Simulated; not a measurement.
# F14I2, a composed functional: a self-consistent calculation at fixed positions

Program: an electronic-structure code (development build), plane waves with its own PAW datasets. The cell is strained, with displaced atoms. It was generated, and needn't be a real material.

## Input

Lengths are in Å, energies in eV and positions fractional. Keys for the starting density, mixing and convergence are left out.

```yaml
crystal:
  lattice:
    - [-8.773323, -0.107723, 0.066887]
    - [-0.078157, -4.268423, 2.971653]
    - [0.031168, 4.384294, 3.139043]
  atoms:
    - { symbol: F, position: [0.930723, 0.171582, 0.339959] }
    - { symbol: F, position: [0.072025, 0.339192, 0.158956] }
    - { symbol: F, position: [0.568409, 0.667756, 0.836237] }
    - { symbol: F, position: [0.430223, 0.835675, 0.660628] }
    - { symbol: I, position: [0.999566, 0.001521, 0.00134] }
    - { symbol: I, position: [0.502647, 0.499071, 0.501324] }
    - { symbol: F, position: [0.168022, 0.914984, 0.154735] }
    - { symbol: F, position: [0.833657, 0.163138, 0.916935] }
    - { symbol: F, position: [0.331096, 0.41439, 0.655992] }
    - { symbol: F, position: [0.666272, 0.657682, 0.420065] }
    - { symbol: F, position: [0.998311, 0.297886, 0.302733] }
    - { symbol: F, position: [0.500136, 0.791835, 0.790739] }
    - { symbol: F, position: [0.88513, 0.930666, 0.259877] }
    - { symbol: F, position: [0.116484, 0.259847, 0.939184] }
    - { symbol: F, position: [0.616167, 0.440956, 0.761899] }
    - { symbol: F, position: [0.386152, 0.767551, 0.43334] }
kpoints:
  mp_grid: { grid: [2, 4, 4], shift: [0.5, 0.0, 0.0] }
magnetization:
  spin_polarized: false
scf:
  occupations: { method: fermi_dirac }
  lower_state_search: "off"
hamiltonian:
  pseudopotentials: { kind: paw }
  xc: { exchange: r2scan, correlation: pbesol }
basis:
  ecutwfc: 500
```

## Result

- Free energy: -26266.9544 eV per cell, -1641.6846 eV per atom (its zero depends on the PAW datasets)
- Energy extrapolated to zero smearing: -26266.9426 eV per cell
- Valence electrons: 132
- k-points at the start of the run: 16
- Spin: not polarised

Electrons near each atom are the smooth valence density's integral over a sphere (radii in Å: F 0.96, I 1.40). The spheres may overlap, only waves up to 11 Å⁻¹ are summed, and the values aren't ionic charges.

| Atom | Electrons |
|---|---|
| F 1 | 9.58 |
| F 2 | 9.05 |
| F 3 | 10.01 |
| F 4 | 9.53 |
| I 5 | 17.82 |
| I 6 | 18.01 |
| F 7 | 6.89 |
| F 8 | 6.89 |
| F 9 | 6.85 |
| F 10 | 6.88 |
| F 11 | 10.22 |
| F 12 | 10.91 |
| F 13 | 7.46 |
| F 14 | 7.64 |
| F 15 | 7.78 |
| F 16 | 7.57 |

Long-wave Fourier components of the smooth valence density, as its integral over the cell times exp(-iG·r), in electrons:

| h k l | d, Å | Re | Im |
|---|---|---|---|
| 1 0 0 | 8.770 | -0.03 | 0.23 |
| 0 0 1 | 5.081 | -0.45 | 0.03 |
| 0 1 0 | 4.900 | -0.51 | 0.08 |
| 1 0 -1 | 4.400 | 39.0 | 37.2 |
| 1 0 1 | 4.394 | 38.6 | -38.1 |
| 2 0 0 | 4.385 | 42.9 | -0.21 |
| 1 1 0 | 4.328 | 37.6 | -38.3 |
| 0 1 -1 | 4.323 | 38.2 | 0.26 |
| 1 -1 0 | 4.229 | 37.5 | 36.9 |
| 1 1 -1 | 3.917 | -1.77 | 0.27 |
| 1 -1 1 | 3.839 | 1.62 | 0.53 |
| 2 0 -1 | 3.322 | -3.34 | -16.5 |
| 2 0 1 | 3.317 | 2.13 | -16.5 |
| 2 1 0 | 3.313 | -2.18 | 17.4 |

This state isn't known to be the ground state.
